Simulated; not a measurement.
# LiBa2OsO5, r2SCAN: a self-consistent calculation at fixed positions

Program: an electronic-structure code (development build), plane waves with its own PAW datasets. The cell is a crystal's, with a point defect. It was generated, and needn't be a real material.

## Input

Lengths are in Å, energies in eV and positions fractional. Keys for the starting density, mixing and convergence are left out.

```yaml
crystal:
  lattice:
    - [0.148257, 3.992993, 4.204189]
    - [4.047291, 0.021857, 4.330589]
    - [4.018664, 4.090765, 0.050484]
  atoms:
    - { symbol: Li, position: [0.527253, 0.516787, 0.448186] }
    - { symbol: Ba, position: [0.236383, 0.281179, 0.276202] }
    - { symbol: Ba, position: [0.782504, 0.741299, 0.74238] }
    - { symbol: Os, position: [0.017137, 0.998265, 0.011919] }
    - { symbol: O, position: [0.773672, 0.231759, 0.25986] }
    - { symbol: O, position: [0.252048, 0.807152, 0.174472] }
    - { symbol: O, position: [0.213061, 0.761786, 0.777423] }
    - { symbol: O, position: [0.766302, 0.207415, 0.788046] }
    - { symbol: O, position: [0.239896, 0.225365, 0.773978] }
kpoints:
  mp_grid: { grid: [4, 4, 4], shift: [0.5, 0.0, 0.0] }
magnetization:
  spin_polarized: false
scf:
  occupations: { method: fermi_dirac }
  lower_state_search: "off"
hamiltonian:
  pseudopotentials: { kind: paw }
  xc: r2scan
basis:
  ecutwfc: 500
```

## Result

- Free energy: -26377.6509 eV per cell, -2930.8501 eV per atom (its zero depends on the PAW datasets)
- Energy extrapolated to zero smearing: -26377.5515 eV per cell
- Valence electrons: 69
- k-points at the start of the run: 32
- Spin: not polarised

Electrons near each atom are the smooth valence density's integral over a sphere (radii in Å: Li 1.40, Ba 1.40, Os 1.40, O 0.95). The spheres may overlap, only waves up to 11 Å⁻¹ are summed, and the values aren't ionic charges.

| Atom | Electrons |
|---|---|
| Li 1 | 3.00 |
| Ba 2 | 7.38 |
| Ba 3 | 7.39 |
| Os 4 | 16.61 |
| O 5 | 5.75 |
| O 6 | 6.04 |
| O 7 | 5.73 |
| O 8 | 5.70 |
| O 9 | 5.71 |

Long-wave Fourier components of the smooth valence density, as its integral over the cell times exp(-iG·r), in electrons:

| h k l | d, Å | Re | Im |
|---|---|---|---|
| 1 1 1 | 4.789 | 11.7 | -7.75 |
| 0 1 0 | 4.746 | 13.6 | -5.22 |
| 0 0 1 | 4.710 | 13.8 | 4.35 |
| 1 0 0 | 4.558 | 14.2 | -6.18 |
| 1 1 0 | 4.239 | 18.0 | -1.65 |
| 1 0 1 | 4.029 | 8.80 | -2.30 |
| 0 1 1 | 3.955 | 8.28 | 2.78 |
| 1 2 1 | 2.957 | 12.1 | -4.00 |
| 0 1 -1 | 2.949 | 14.5 | 0.99 |
| 2 1 1 | 2.892 | 11.8 | -4.40 |
| 1 1 2 | 2.866 | 3.70 | -2.83 |
| 1 0 -1 | 2.831 | 11.2 | -4.79 |
| 1 -1 0 | 2.780 | 3.54 | -1.49 |
| 1 2 0 | 2.565 | 9.07 | 3.07 |

This state isn't known to be the ground state.
